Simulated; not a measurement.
# H8Cl2N4Zn, r2SCAN: a self-consistent calculation at fixed positions

Program: an electronic-structure code (development build), plane waves with its own PAW datasets. The cell is a slab in vacuum. It was generated, and needn't be a real material.

## Input

Lengths are in Å, energies in eV and positions fractional. Keys for the starting density, mixing and convergence are left out.

```yaml
crystal:
  lattice:
    - [6.033011, 0.0, 0.0]
    - [0.761228, -5.983457, 0.0]
    - [0.0, 0.0, 19.80063834]
  atoms:
    - { symbol: H, position: [0.073892, 0.40821, 0.52690391] }
    - { symbol: H, position: [0.768613, 0.079758, 0.53588811] }
    - { symbol: H, position: [0.089816, 0.749089, 0.53767658] }
    - { symbol: H, position: [0.409655, 0.077249, 0.52328681] }
    - { symbol: Cl, position: [0.304887, 0.304647, 0.43074199] }
    - { symbol: Cl, position: [0.720141, 0.733397, 0.43199469] }
    - { symbol: "N", position: [0.945404, 0.333281, 0.55455977] }
    - { symbol: "N", position: [0.82797, 0.211194, 0.50581487] }
    - { symbol: "N", position: [0.211826, 0.825762, 0.50882783] }
    - { symbol: "N", position: [0.340562, 0.951492, 0.55504683] }
    - { symbol: H, position: [0.834833, 0.474008, 0.56617583] }
    - { symbol: H, position: [0.676071, 0.332956, 0.49758006] }
    - { symbol: H, position: [0.332323, 0.683514, 0.49773131] }
    - { symbol: H, position: [0.492557, 0.831665, 0.57072091] }
    - { symbol: Zn, position: [0.021018, 0.019583, 0.42927909] }
kpoints:
  mp_grid: { grid: [3, 3, 1], shift: [0.5, 0.5, 0.0] }
magnetization:
  spin_polarized: false
scf:
  occupations: { method: fermi_dirac, width: 0.022 }
  lower_state_search: "off"
hamiltonian:
  pseudopotentials: { kind: paw }
  xc: r2scan
efield:
  axis: 3
  dipole_correction: true
basis:
  ecutwfc: 500
```

## Result

- Free energy: -7161.7848 eV per cell, -477.4523 eV per atom (its zero depends on the PAW datasets)
- Energy extrapolated to zero smearing: -7161.7848 eV per cell
- Valence electrons: 54
- k-points at the start of the run: 5
- Spin: not polarised

Electrons near each atom are the smooth valence density's integral over a sphere (radii in Å: H 0.66, Cl 1.28, N 1.02, Zn 1.40). The spheres may overlap, only waves up to 11 Å⁻¹ are summed, and the values aren't ionic charges.

| Atom | Electrons |
|---|---|
| H 1 | 0.84 |
| H 2 | 0.85 |
| H 3 | 0.86 |
| H 4 | 0.82 |
| Cl 5 | 6.17 |
| Cl 6 | 6.14 |
| N 7 | 5.38 |
| N 8 | 5.34 |
| N 9 | 5.34 |
| N 10 | 5.24 |
| H 11 | 0.95 |
| H 12 | 0.81 |
| H 13 | 0.86 |
| H 14 | 0.79 |
| Zn 15 | 10.87 |

Long-wave Fourier components of the smooth valence density, as its integral over the cell times exp(-iG·r), in electrons:

| h k l | d, Å | Re | Im |
|---|---|---|---|
| 0 0 1 | 19.801 | -50.1 | -5.57 |
| 0 0 2 | 9.900 | 39.3 | 9.23 |
| 0 0 3 | 6.600 | -24.7 | -9.86 |
| 1 0 0 | 5.985 | 12.1 | -3.72 |
| 0 1 0 | 5.984 | 12.7 | -3.86 |
| 1 0 1 | 5.729 | -10.9 | 1.23 |
| 1 0 -1 | 5.729 | -11.5 | 5.66 |
| 0 1 1 | 5.728 | -11.5 | 1.26 |
| 0 1 -1 | 5.728 | -12.1 | 5.93 |
| 1 0 2 | 5.122 | 8.26 | 1.23 |
| 1 0 -2 | 5.122 | 9.33 | -6.60 |
| 0 1 2 | 5.121 | 8.66 | 1.27 |
| 0 1 -2 | 5.121 | 9.65 | -6.99 |
| 0 0 4 | 4.950 | 9.77 | 7.43 |

This state isn't known to be the ground state.
